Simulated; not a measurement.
# C3Ga3Sm3, r2SCAN: a self-consistent calculation at fixed positions

Program: an electronic-structure code (development build), plane waves with its own PAW datasets. The cell is a known structure type with other elements put in, at an estimated volume. It was generated, and needn't be a real material.

## Input

Lengths are in Å, energies in eV and positions fractional. Keys for the starting density, mixing and convergence are left out.

```yaml
crystal:
  lattice:
    - [3.4988596, 6.06019929, 0.0]
    - [-3.4988596, 6.06019929, 0.0]
    - [0.0, 0.0, 4.24549794]
  atoms:
    - { symbol: C, position: [0.2444, 0.7556, 0.5] }
    - { symbol: C, position: [0.7556, 0.0, 0.5] }
    - { symbol: C, position: [0.0, 0.2444, 0.5] }
    - { symbol: Ga, position: [0.0, 0.0, 0.0] }
    - { symbol: Ga, position: [0.3333, 0.3334, 0.5] }
    - { symbol: Ga, position: [0.6667, 0.6666, 0.5] }
    - { symbol: Sm, position: [0.57582, 0.42418, 0.0], spin: 5.0 }
    - { symbol: Sm, position: [0.42418, 0.0, 0.0], spin: -5.0 }
    - { symbol: Sm, position: [0.0, 0.57582, 0.0], spin: 5.0 }
kpoints:
  mp_grid: { grid: [3, 3, 4], shift: [0.0, 0.0, 0.5] }
magnetization:
  spin_polarized: true
scf:
  occupations: { method: gaussian, width: 0.0218 }
hamiltonian:
  pseudopotentials: { kind: paw }
  xc: r2scan
basis:
  ecutwfc: 500
```

## Result

- Free energy: -36891.0491 eV per cell, -4099.0055 eV per atom (its zero depends on the PAW datasets)
- Energy extrapolated to zero smearing: -36891.0471 eV per cell
- Valence electrons: 99
- k-points at the start of the run: 18 (the crystal's symmetry wasn't imposed)
- Spin: collinear
- Total spin moment of the cell: about 6.2 μB

Electrons near each atom are the smooth valence density's integral over a sphere (radii in Å: C 1.06, Ga 1.40, Sm 1.40). The spheres may overlap, only waves up to 11 Å⁻¹ are summed, and the values aren't ionic charges. The spin moments are the program's own, from other spheres that don't overlap.

| Atom | Electrons | Spin moment, μB |
|---|---|---|
| C 1 | 3.14 | 0.03 |
| C 2 | 3.14 | 0.12 |
| C 3 | 3.14 | 0.01 |
| Ga 4 | 11.75 | 0.00 |
| Ga 5 | 12.08 | 0.01 |
| Ga 6 | 12.08 | 0.02 |
| Sm 7 | 13.74 | 5.57 |
| Sm 8 | 13.75 | -5.55 |
| Sm 9 | 13.74 | 5.57 |

Long-wave Fourier components of the smooth valence density, as its integral over the cell times exp(-iG·r), in electrons:

| h k l | d, Å | Re | Im |
|---|---|---|---|
| 0 1 0 | 6.060 | -6.64 | 0.00 |
| 1 0 0 | 6.060 | -6.63 | 0.00 |
| 1 1 0 | 6.060 | -6.63 | 0.00 |
| 0 0 1 | 4.245 | 14.1 | 0.00 |
| 1 -1 0 | 3.499 | 15.3 | -12.0 |
| 1 2 0 | 3.499 | 15.3 | -12.0 |
| 2 1 0 | 3.499 | 15.3 | 11.9 |
| 0 1 1 | 3.477 | 8.95 | 0.00 |
| 0 1 -1 | 3.477 | 8.95 | 0.00 |
| 1 0 1 | 3.477 | 8.94 | 0.00 |
| 1 0 -1 | 3.477 | 8.93 | 0.00 |
| 1 1 1 | 3.477 | 8.94 | 0.00 |
| 1 1 -1 | 3.477 | 8.93 | 0.00 |
| 0 2 0 | 3.030 | 16.5 | 0.00 |

This state isn't known to be the ground state. An open f shell has many self-consistent states, and a run often ends in a higher one.
